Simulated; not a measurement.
# PC4SeH7, r2SCAN: a self-consistent calculation at fixed positions

Program: an electronic-structure code (development build), plane waves with its own PAW datasets. The system is an isolated atom, molecule or cluster in a periodic box.

## Input

Lengths are in Å, energies in eV and positions fractional. Keys for the starting density, mixing and convergence are left out.

```yaml
crystal:
  lattice:
    - [15.645772, 0.0, 0.0]
    - [0.0, 14.528626, 0.0]
    - [0.0, 0.0, 14.673684]
  atoms:
    - { symbol: P, position: [0.48503563, 0.467897353, 0.603905989] }
    - { symbol: C, position: [0.579685216, 0.528239734, 0.568084908] }
    - { symbol: C, position: [0.581341675, 0.581256181, 0.503000852] }
    - { symbol: Se, position: [0.495992313, 0.612934218, 0.411922173] }
    - { symbol: C, position: [0.407952211, 0.527118661, 0.445022436] }
    - { symbol: C, position: [0.440401179, 0.434730253, 0.482601528] }
    - { symbol: H, position: [0.425137335, 0.539733858, 0.617536703] }
    - { symbol: H, position: [0.630835147, 0.514635996, 0.610535392] }
    - { symbol: H, position: [0.641299542, 0.613718093, 0.488178039] }
    - { symbol: H, position: [0.358700458, 0.554540626, 0.492632659] }
    - { symbol: H, position: [0.368428526, 0.50670897, 0.382463297] }
    - { symbol: H, position: [0.400219353, 0.386281907, 0.488663483] }
    - { symbol: H, position: [0.498199513, 0.41561596, 0.444761831] }
kpoints:
  mp_grid: { grid: [1, 1, 1], shift: [0.0, 0.0, 0.0] }
magnetization:
  spin_polarized: false
scf:
  occupations: { method: fixed }
  lower_state_search: "off"
hamiltonian:
  pseudopotentials: { kind: paw }
  xc: r2scan
basis:
  ecutwfc: 500
```

## Result

- Free energy: -7353.3165 eV per cell, -565.6397 eV per atom (its zero depends on the PAW datasets)
- Valence electrons: 44
- k-points at the start of the run: 1
- Spin: not polarised

Electrons near each atom are the smooth valence density's integral over a sphere (radii in Å: P 1.39, C 1.06, Se 1.40, H 0.66). The spheres may overlap, only waves up to 11 Å⁻¹ are summed, and the values aren't ionic charges.

| Atom | Electrons |
|---|---|
| P 1 | 5.16 |
| C 2 | 4.88 |
| C 3 | 4.67 |
| Se 4 | 15.32 |
| C 5 | 4.40 |
| C 6 | 4.60 |
| H 7 | 0.76 |
| H 8 | 0.94 |
| H 9 | 0.90 |
| H 10 | 0.86 |
| H 11 | 0.82 |
| H 12 | 1.08 |
| H 13 | 0.87 |

Long-wave Fourier components of the smooth valence density, as its integral over the cell times exp(-iG·r), in electrons:

| h k l | d, Å | Re | Im |
|---|---|---|---|
| 1 0 0 | 15.646 | -39.6 | -1.64 |
| 0 0 1 | 14.674 | -38.2 | -5.22 |
| 0 1 0 | 14.529 | -37.4 | 11.1 |
| 1 0 1 | 10.703 | 32.1 | 6.53 |
| 1 0 -1 | 10.703 | 36.5 | -3.81 |
| 1 1 0 | 10.646 | 31.7 | -8.78 |
| 1 -1 0 | 10.646 | 35.2 | 12.0 |
| 0 1 1 | 10.324 | 37.8 | -6.28 |
| 0 1 -1 | 10.324 | 27.1 | -12.8 |
| 1 1 1 | 8.617 | -30.3 | 3.91 |
| 1 1 -1 | 8.617 | -24.1 | 11.0 |
| 1 -1 1 | 8.617 | -23.4 | -13.0 |
| 1 -1 -1 | 8.617 | -38.0 | -7.26 |
| 2 0 0 | 7.823 | 28.8 | 2.83 |

This state isn't known to be the ground state.
